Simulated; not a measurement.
# Se4N4C4Ca2, LDA: a self-consistent calculation at fixed positions

Program: an electronic-structure code (development build), plane waves with its own PAW datasets. The cell is a slab in vacuum. It was generated, and needn't be a real material.

## Input

Lengths are in Å, energies in eV and positions fractional. Keys for the starting density, mixing and convergence are left out.

```yaml
crystal:
  lattice:
    - [5.98119, 0.0, 0.0]
    - [-0.035692, -8.167675, 0.0]
    - [0.0, 0.0, 20.37669911]
  atoms:
    - { symbol: Se, position: [0.107526, 0.321087, 0.61994279] }
    - { symbol: Se, position: [0.28709, 0.175243, 0.45651921] }
    - { symbol: Se, position: [0.349159, 0.675284, 0.427278] }
    - { symbol: Se, position: [0.17919, 0.820213, 0.58554981] }
    - { symbol: "N", position: [0.939782, 0.550307, 0.48076186] }
    - { symbol: "N", position: [0.780917, 0.9508, 0.44863201] }
    - { symbol: "N", position: [0.521937, 0.444392, 0.56481099] }
    - { symbol: "N", position: [0.680314, 0.046648, 0.5951159] }
    - { symbol: C, position: [0.11559, 0.600141, 0.45590957] }
    - { symbol: C, position: [0.788679, 0.899785, 0.39303029] }
    - { symbol: C, position: [0.352876, 0.389659, 0.58740492] }
    - { symbol: C, position: [0.28553, 0.100101, 0.38005722] }
    - { symbol: Ca, position: [0.785668, 0.245802, 0.49902244] }
    - { symbol: Ca, position: [0.677785, 0.744471, 0.54594078] }
kpoints:
  mp_grid: { grid: [3, 3, 1], shift: [0.0, 0.5, 0.0] }
magnetization:
  spin_polarized: false
scf:
  occupations: { method: fermi_dirac }
hamiltonian:
  pseudopotentials: { kind: paw }
  xc: lda
basis:
  ecutwfc: 420
efield:
  axis: 3
  dipole_correction: true
```

## Result

- Free energy: -27533.3143 eV per cell, -1966.6653 eV per atom (its zero depends on the PAW datasets)
- Energy extrapolated to zero smearing: -27533.0920 eV per cell
- Valence electrons: 120
- k-points at the start of the run: 5
- Spin: not polarised

Electrons near each atom are the smooth valence density's integral over a sphere (radii in Å: Se 1.40, N 1.02, C 1.06, Ca 1.40). The spheres may overlap, only waves up to 11 Å⁻¹ are summed, and the values aren't ionic charges.

| Atom | Electrons |
|---|---|
| Se 1 | 15.34 |
| Se 2 | 15.39 |
| Se 3 | 15.48 |
| Se 4 | 14.61 |
| N 5 | 5.16 |
| N 6 | 5.22 |
| N 7 | 5.25 |
| N 8 | 4.18 |
| C 9 | 4.75 |
| C 10 | 4.25 |
| C 11 | 4.75 |
| C 12 | 3.50 |
| Ca 13 | 8.33 |
| Ca 14 | 8.32 |

Long-wave Fourier components of the smooth valence density, as its integral over the cell times exp(-iG·r), in electrons:

| h k l | d, Å | Re | Im |
|---|---|---|---|
| 0 0 1 | 20.377 | -105 | 8.79 |
| 0 0 2 | 10.188 | 67.3 | -11.6 |
| 0 1 0 | 8.168 | 0.35 | 0.02 |
| 0 1 1 | 7.581 | 5.91 | -5.87 |
| 0 1 -1 | 7.581 | -5.88 | 3.55 |
| 0 0 3 | 6.792 | -22.7 | 5.84 |
| 0 1 2 | 6.373 | -8.11 | 9.34 |
| 0 1 -2 | 6.373 | 6.27 | -3.27 |
| 1 0 0 | 5.981 | 3.22 | -26.1 |
| 1 0 1 | 5.739 | 0.23 | 29.4 |
| 1 0 -1 | 5.739 | -2.85 | 11.8 |
| 0 1 3 | 5.222 | 4.26 | -6.48 |
| 0 1 -3 | 5.222 | -0.42 | 1.63 |
| 1 0 2 | 5.158 | -2.98 | -19.5 |

This state isn't known to be the ground state.
